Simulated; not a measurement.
# Dy4In4S8O3P, r2SCAN: a self-consistent calculation at fixed positions

Program: an electronic-structure code (development build), plane waves with its own PAW datasets. The cell is a crystal's, with a point defect. It was generated, and needn't be a real material.

## Input

Lengths are in Å, energies in eV and positions fractional. Keys for the starting density, mixing and convergence are left out.

```yaml
crystal:
  lattice:
    - [7.819702, -0.135938, -0.139363]
    - [-0.067993, 4.221716, 0.036877]
    - [3.687642, 0.049589, 12.731737]
  atoms:
    - { symbol: Dy, position: [0.078222, 0.242638, 0.095647], spin: 5.0 }
    - { symbol: Dy, position: [0.573381, 0.24786, 0.098508], spin: 5.0 }
    - { symbol: Dy, position: [0.421111, 0.751367, 0.905889], spin: -5.0 }
    - { symbol: Dy, position: [0.920314, 0.75254, 0.904107], spin: -5.0 }
    - { symbol: In, position: [0.323106, 0.253271, 0.608922] }
    - { symbol: In, position: [0.825281, 0.249328, 0.607877] }
    - { symbol: In, position: [0.177168, 0.747823, 0.391484] }
    - { symbol: In, position: [0.681358, 0.745044, 0.392189] }
    - { symbol: S, position: [0.414714, 0.244627, 0.414249] }
    - { symbol: S, position: [0.920243, 0.253293, 0.409344] }
    - { symbol: S, position: [0.082021, 0.750446, 0.590879] }
    - { symbol: S, position: [0.580399, 0.75026, 0.583708] }
    - { symbol: S, position: [0.226911, 0.24124, 0.79662] }
    - { symbol: S, position: [0.73243, 0.245455, 0.792102] }
    - { symbol: S, position: [0.276873, 0.758475, 0.200827] }
    - { symbol: S, position: [0.772621, 0.75608, 0.203698] }
    - { symbol: O, position: [0.371866, 0.255564, 0.997453] }
    - { symbol: O, position: [0.872789, 0.254187, 0.003173] }
    - { symbol: P, position: [0.130827, 0.758281, 0.997336] }
    - { symbol: O, position: [0.62468, 0.760063, 0.998543] }
kpoints:
  mp_grid: { grid: [3, 4, 2], shift: [0.0, 0.5, 0.0] }
magnetization:
  spin_polarized: true
scf:
  occupations: { method: fermi_dirac, width: 0.1101 }
hamiltonian:
  pseudopotentials: { kind: paw }
  xc: r2scan
basis:
  ecutwfc: 500
```

## Result

- Free energy: -74653.6513 eV per cell, -3732.6826 eV per atom (its zero depends on the PAW datasets)
- Energy extrapolated to zero smearing: -74653.5669 eV per cell
- Valence electrons: 203
- k-points at the start of the run: 12
- Spin: collinear

Electrons near each atom are the smooth valence density's integral over a sphere (radii in Å: Dy 1.40, In 1.40, S 1.32, O 0.95, P 1.39). The spheres may overlap, only waves up to 11 Å⁻¹ are summed, and the values aren't ionic charges. The spin moments are the program's own, from other spheres that don't overlap.

| Atom | Electrons | Spin moment, μB |
|---|---|---|
| Dy 1 | 17.93 | 4.91 |
| Dy 2 | 17.57 | 4.89 |
| Dy 3 | 17.89 | -4.92 |
| Dy 4 | 17.82 | -4.91 |
| In 5 | 11.36 | 0.00 |
| In 6 | 11.35 | 0.00 |
| In 7 | 11.31 | 0.00 |
| In 8 | 11.37 | 0.00 |
| S 9 | 5.31 | 0.00 |
| S 10 | 5.30 | 0.00 |
| S 11 | 5.30 | 0.00 |
| S 12 | 5.33 | 0.00 |
| S 13 | 5.30 | 0.01 |
| S 14 | 5.33 | -0.01 |
| S 15 | 5.30 | -0.01 |
| S 16 | 5.30 | -0.01 |
| O 17 | 5.67 | 0.00 |
| O 18 | 5.66 | 0.01 |
| P 19 | 5.35 | -0.04 |
| O 20 | 5.68 | -0.01 |

Long-wave Fourier components of the smooth valence density, as its integral over the cell times exp(-iG·r), in electrons:

| h k l | d, Å | Re | Im |
|---|---|---|---|
| 0 0 1 | 12.794 | 34.4 | -0.24 |
| 1 0 0 | 7.546 | -0.86 | 0.35 |
| 1 0 1 | 7.401 | -1.35 | 0.76 |
| 0 0 2 | 6.397 | 47.6 | -0.41 |
| 1 0 -1 | 5.864 | -1.69 | -0.04 |
| 1 0 2 | 5.664 | -2.00 | 0.97 |
| 1 0 -2 | 4.351 | -1.54 | 0.29 |
| 0 0 3 | 4.265 | 10.9 | 0.12 |
| 0 1 0 | 4.219 | 1.67 | -2.03 |
| 1 0 3 | 4.214 | -0.35 | 0.14 |
| 0 1 1 | 4.028 | -1.88 | -1.96 |
| 0 1 -1 | 3.987 | 5.47 | -1.62 |
| 2 0 1 | 3.906 | -1.51 | 2.21 |
| 2 0 0 | 3.773 | 3.30 | 3.90 |

This state isn't known to be the ground state. An open f shell has many self-consistent states, and a run often ends in a higher one.
